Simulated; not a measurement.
# K2PdCl3, ωPBEh: a self-consistent calculation at fixed positions

Program: an electronic-structure code (development build), plane waves with its own PAW datasets. The cell is a crystal's, with a point defect. It was generated, and needn't be a real material.

## Input

Lengths are in Å, energies in eV and positions fractional. Keys for the starting density, mixing and convergence are left out.

```yaml
crystal:
  lattice:
    - [7.01241, 0.000727, 0.009916]
    - [0.000727, 6.96737, -0.012809]
    - [0.005775, -0.00746, 4.074167]
  atoms:
    - { symbol: K, position: [0.999977, 0.491347, 0.512008] }
    - { symbol: K, position: [0.502165, 0.007704, 0.504022] }
    - { symbol: Pd, position: [0.984093, 0.006684, 0.997011] }
    - { symbol: Cl, position: [0.22332, 0.21249, 0.003262] }
    - { symbol: Cl, position: [0.757929, 0.772268, 0.995798] }
    - { symbol: Cl, position: [0.221307, 0.765046, 0.012165] }
kpoints:
  mp_grid: { grid: [2, 2, 3], shift: [0, 0, 0] }
magnetization:
  spin_polarized: false
scf:
  occupations: { method: fermi_dirac, width: 0.0246 }
hamiltonian:
  pseudopotentials: { kind: paw }
  xc: wpbeh
basis:
  ecutwfc: 420
```

## Result

The hybrid ran on the mesh above. Its free energy and density were then corrected to a 3×3×5 mesh, by adding the change that a PBE run showed between the two meshes.

- Free energy: -13301.8418 eV per cell, -2216.9736 eV per atom (its zero depends on the PAW datasets)
- Valence electrons: 57
- k-points at the start of the run: 8
- Spin: not polarised

Electrons near each atom are the smooth valence density's integral over a sphere (radii in Å: K 1.40, Pd 1.40, Cl 1.28). The spheres may overlap, only waves up to 11 Å⁻¹ are summed, and the values aren't ionic charges.

| Atom | Electrons |
|---|---|
| K 1 | 7.81 |
| K 2 | 7.81 |
| Pd 3 | 17.41 |
| Cl 4 | 6.35 |
| Cl 5 | 6.30 |
| Cl 6 | 6.25 |

Long-wave Fourier components of the smooth valence density, as its integral over the cell times exp(-iG·r), in electrons:

| h k l | d, Å | Re | Im |
|---|---|---|---|
| 1 0 0 | 7.012 | 18.9 | -4.45 |
| 0 1 0 | 6.967 | 19.4 | 5.00 |
| 1 1 0 | 4.943 | -3.74 | 0.28 |
| 1 -1 0 | 4.942 | 6.97 | 1.04 |
| 0 0 1 | 4.074 | 16.1 | 0.55 |
| 1 0 1 | 3.527 | 14.0 | -2.48 |
| 0 1 -1 | 3.523 | 14.7 | 4.45 |
| 1 0 -1 | 3.518 | 15.1 | -3.39 |
| 0 1 1 | 3.511 | 15.0 | 4.27 |
| 2 0 0 | 3.506 | 11.8 | -0.02 |
| 0 2 0 | 3.484 | 12.1 | -1.06 |
| 1 -1 1 | 3.151 | 26.1 | 0.70 |
| 1 1 -1 | 3.145 | 19.1 | 0.84 |
| 1 1 1 | 3.143 | 19.1 | -0.40 |

This state isn't known to be the ground state.
